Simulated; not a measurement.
# Cs4Sn4Mn2, PBEsol: a self-consistent calculation at fixed positions

Program: an electronic-structure code (development build), plane waves with its own PAW datasets. The cell is a known structure type with other elements put in, at an estimated volume. It was generated, and needn't be a real material.

## Input

Lengths are in Å, energies in eV and positions fractional. Keys for the starting density, mixing and convergence are left out.

```yaml
crystal:
  lattice:
    - [0.0, 0.0, 7.029981]
    - [7.841398, 0.0, 0.0]
    - [3.920699, 7.482956, -3.51499]
  atoms:
    - { symbol: Cs, position: [0.14641, 0.18569, 0.29282] }
    - { symbol: Cs, position: [0.85359, 0.81431, 0.70718] }
    - { symbol: Cs, position: [0.35359, 0.47851, 0.70718] }
    - { symbol: Cs, position: [0.64641, 0.52149, 0.29282] }
    - { symbol: Sn, position: [0.89905, 0.28505, 0.7981] }
    - { symbol: Sn, position: [0.10095, 0.71495, 0.2019] }
    - { symbol: Sn, position: [0.60095, 0.08315, 0.2019] }
    - { symbol: Sn, position: [0.39905, 0.91685, 0.7981] }
    - { symbol: Mn, position: [0.25, 0.0, 0.0] }
    - { symbol: Mn, position: [0.75, 0.0, 0.0] }
kpoints:
  mp_grid: { grid: [3, 3, 3], shift: [0.0, 0.0, 0.5] }
magnetization:
  spin_polarized: false
scf:
  occupations: { method: gaussian, width: 0.0638 }
  lower_state_search: "off"
hamiltonian:
  pseudopotentials: { kind: paw }
  xc: pbesol
basis:
  ecutwfc: 420
```

## Result

- Free energy: -53876.0097 eV per cell, -5387.6010 eV per atom (its zero depends on the PAW datasets)
- Energy extrapolated to zero smearing: -53875.9759 eV per cell
- Valence electrons: 122
- k-points at the start of the run: 8
- Spin: not polarised

Electrons near each atom are the smooth valence density's integral over a sphere (radii in Å: Cs 1.40, Sn 1.40, Mn 1.40). The spheres may overlap, only waves up to 11 Å⁻¹ are summed, and the values aren't ionic charges.

| Atom | Electrons |
|---|---|
| Cs 1 | 6.69 |
| Cs 2 | 6.69 |
| Cs 3 | 6.69 |
| Cs 4 | 6.69 |
| Sn 5 | 12.23 |
| Sn 6 | 12.23 |
| Sn 7 | 12.23 |
| Sn 8 | 12.23 |
| Mn 9 | 14.17 |
| Mn 10 | 14.17 |

Long-wave Fourier components of the smooth valence density, as its integral over the cell times exp(-iG·r), in electrons:

| h k l | d, Å | Re | Im |
|---|---|---|---|
| 0 0 1 | 7.483 | 35.5 | 0.00 |
| 0 1 0 | 6.946 | 35.6 | 0.00 |
| 0 1 1 | 6.946 | 35.6 | 0.00 |
| 1 1 1 | 4.289 | 19.7 | 0.00 |
| 1 -1 0 | 4.289 | -19.7 | 0.00 |
| 1 1 -1 | 4.289 | -19.7 | 0.00 |
| 1 -1 -2 | 4.289 | 19.7 | 0.00 |
| 0 1 2 | 4.209 | 28.1 | 0.00 |
| 0 1 -1 | 4.209 | 28.1 | 0.00 |
| 0 2 1 | 3.921 | -12.6 | 0.00 |
| 0 0 2 | 3.741 | -23.3 | 0.00 |
| 2 0 -1 | 3.515 | 29.9 | 0.00 |
| 0 2 0 | 3.473 | 17.2 | 0.00 |
| 0 2 2 | 3.473 | 17.2 | 0.00 |

This state isn't known to be the ground state.
